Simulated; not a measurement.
# Pd3Tl3Si3, PBE with spin-orbit coupling: a self-consistent calculation at fixed positions

Program: an electronic-structure code (development build), plane waves with its own PAW datasets. The cell is a known structure type with other elements put in, then strained and with its atoms displaced. It was generated, and needn't be a real material.

## Input

Lengths are in Å, energies in eV and positions fractional. Keys for the starting density, mixing and convergence are left out.

```yaml
crystal:
  lattice:
    - [7.274112, 0.059795, 0.134851]
    - [-3.585272, 6.373311, -0.023233]
    - [0.065154, 0.024655, 3.525664]
  atoms:
    - { symbol: Pd, position: [0.998161, 0.00147, 0.487767] }
    - { symbol: Pd, position: [0.33634, 0.66632, 0.98147] }
    - { symbol: Pd, position: [0.660556, 0.331315, 0.978239] }
    - { symbol: Tl, position: [0.251301, 0.010014, 0.999755] }
    - { symbol: Tl, position: [0.747866, 0.74702, 0.989296] }
    - { symbol: Tl, position: [0.013333, 0.263418, 0.989639] }
    - { symbol: Si, position: [0.58798, 0.001762, 0.49496] }
    - { symbol: Si, position: [0.418544, 0.413126, 0.506579] }
    - { symbol: Si, position: [0.997242, 0.592942, 0.533648] }
kpoints:
  mp_grid: { grid: [3, 3, 5], shift: [0.0, 0.0, 0.5] }
magnetization:
  noncollinear: true
  spin_orbit: true
scf:
  occupations: { method: fermi_dirac }
hamiltonian:
  pseudopotentials: { kind: paw_fr }
  xc: pbe
basis:
  ecutwfc: 420
```

## Result

- Free energy: -57268.8168 eV per cell, -6363.2019 eV per atom (its zero depends on the PAW datasets)
- Energy extrapolated to zero smearing: -57268.7405 eV per cell
- Valence electrons: 105
- k-points at the start of the run: 23
- Spin: spinor wavefunctions, with every site's spin moment under 0.01 μB

Electrons near each atom are the smooth valence density's integral over a sphere (radii in Å: Pd 1.40, Tl 1.40, Si 1.40). The spheres may overlap, only waves up to 11 Å⁻¹ are summed, and the values aren't ionic charges.

| Atom | Electrons |
|---|---|
| Pd 1 | 17.80 |
| Pd 2 | 17.27 |
| Pd 3 | 17.30 |
| Tl 4 | 11.58 |
| Tl 5 | 11.56 |
| Tl 6 | 11.54 |
| Si 7 | 2.93 |
| Si 8 | 2.98 |
| Si 9 | 2.94 |

Long-wave Fourier components of the smooth valence density, as its integral over the cell times exp(-iG·r), in electrons:

| h k l | d, Å | Re | Im |
|---|---|---|---|
| 0 1 0 | 6.402 | 7.99 | -0.86 |
| 1 0 0 | 6.365 | 7.81 | -0.75 |
| 1 -1 0 | 6.279 | 10.2 | 0.02 |
| 1 1 0 | 3.707 | 27.9 | -13.2 |
| 1 -2 0 | 3.655 | 30.3 | -13.8 |
| 2 -1 0 | 3.635 | 30.2 | 13.8 |
| 0 0 1 | 3.524 | 32.5 | 3.71 |
| 0 2 0 | 3.201 | -5.32 | -0.44 |
| 2 0 0 | 3.183 | -3.87 | -1.23 |
| 2 -2 0 | 3.139 | -6.09 | -0.46 |
| 1 0 1 | 3.135 | -17.3 | -2.81 |
| 1 -1 1 | 3.107 | -15.1 | -2.23 |
| 0 1 1 | 3.105 | -16.5 | -3.13 |
| 0 1 -1 | 3.070 | -16.5 | 2.33 |

This state isn't known to be the ground state.
